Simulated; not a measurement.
# In2Ag2Mg2, PBE +U with spin-orbit coupling: a self-consistent calculation at fixed positions

Program: an electronic-structure code (development build), plane waves with its own PAW datasets. The cell is a known structure type with other elements put in, at an estimated volume. It was generated, and needn't be a real material.

## Input

Lengths are in Å, energies in eV and positions fractional. Keys for the starting density, mixing and convergence are left out.

```yaml
crystal:
  lattice:
    - [4.308841, 0.0, 0.0]
    - [0.0, 4.308841, 0.0]
    - [0.0, 0.0, 6.716469]
  atoms:
    - { symbol: In, position: [0.25, 0.25, 0.7292] }
    - { symbol: In, position: [0.75, 0.75, 0.2708] }
    - { symbol: Ag, position: [0.75, 0.25, 0.0] }
    - { symbol: Ag, position: [0.25, 0.75, 0.0] }
    - { symbol: Mg, position: [0.25, 0.25, 0.333] }
    - { symbol: Mg, position: [0.75, 0.75, 0.667] }
kpoints:
  mp_grid: { grid: [4, 4, 3], shift: [0.0, 0.0, 0.5] }
magnetization:
  noncollinear: true
  spin_orbit: true
scf:
  occupations: { method: gaussian, width: 0.1137 }
hamiltonian:
  pseudopotentials: { kind: paw_fr }
  xc: pbe
  hubbard:
    projectors: all-electron-ortho-atomic
    sites: [{ species: Ag, l: d, u: 5.89, j: 0.47 }]
basis:
  ecutwfc: 420
```

## Result

- Free energy: -30232.4127 eV per cell, -5038.7355 eV per atom (its zero depends on the PAW datasets)
- Energy extrapolated to zero smearing: -30232.4057 eV per cell
- Valence electrons: 84
- k-points at the start of the run: 12
- Spin: spinor wavefunctions, with every site's spin moment under 0.01 μB

Electrons near each atom are the smooth valence density's integral over a sphere (radii in Å: In 1.40, Ag 1.40, Mg 1.40). The spheres may overlap, only waves up to 11 Å⁻¹ are summed, and the values aren't ionic charges.

| Atom | Electrons |
|---|---|
| In 1 | 11.60 |
| In 2 | 11.60 |
| Ag 3 | 18.19 |
| Ag 4 | 18.19 |
| Mg 5 | 8.91 |
| Mg 6 | 8.91 |

Eigenvalues of the Hubbard occupation matrices (spin and orbital together):

- Ag 3 4d: 0.98 0.98 0.98 0.98 0.99 0.99 0.99 0.99 0.99 0.99
- Ag 4 4d: 0.98 0.98 0.98 0.98 0.99 0.99 0.99 0.99 0.99 0.99

Long-wave Fourier components of the smooth valence density, as its integral over the cell times exp(-iG·r), in electrons:

| h k l | d, Å | Re | Im |
|---|---|---|---|
| 0 0 1 | 6.716 | 22.7 | 0.00 |
| 0 1 1 | 3.627 | 4.13 | 0.00 |
| 0 1 -1 | 3.627 | -4.13 | 0.00 |
| 1 0 1 | 3.627 | 4.13 | 0.00 |
| 1 0 -1 | 3.627 | -4.13 | 0.00 |
| 0 0 2 | 3.358 | 3.95 | 0.00 |
| 1 1 0 | 3.047 | -3.91 | 0.00 |
| 1 -1 0 | 3.047 | 3.91 | 0.00 |
| 1 1 1 | 2.775 | 32.4 | 0.00 |
| 1 1 -1 | 2.775 | 32.4 | 0.00 |
| 1 -1 1 | 2.775 | -32.4 | 0.00 |
| 1 -1 -1 | 2.775 | -32.4 | 0.00 |
| 0 1 2 | 2.649 | 7.98 | 0.00 |
| 0 1 -2 | 2.649 | -7.98 | 0.00 |

This state isn't known to be the ground state.
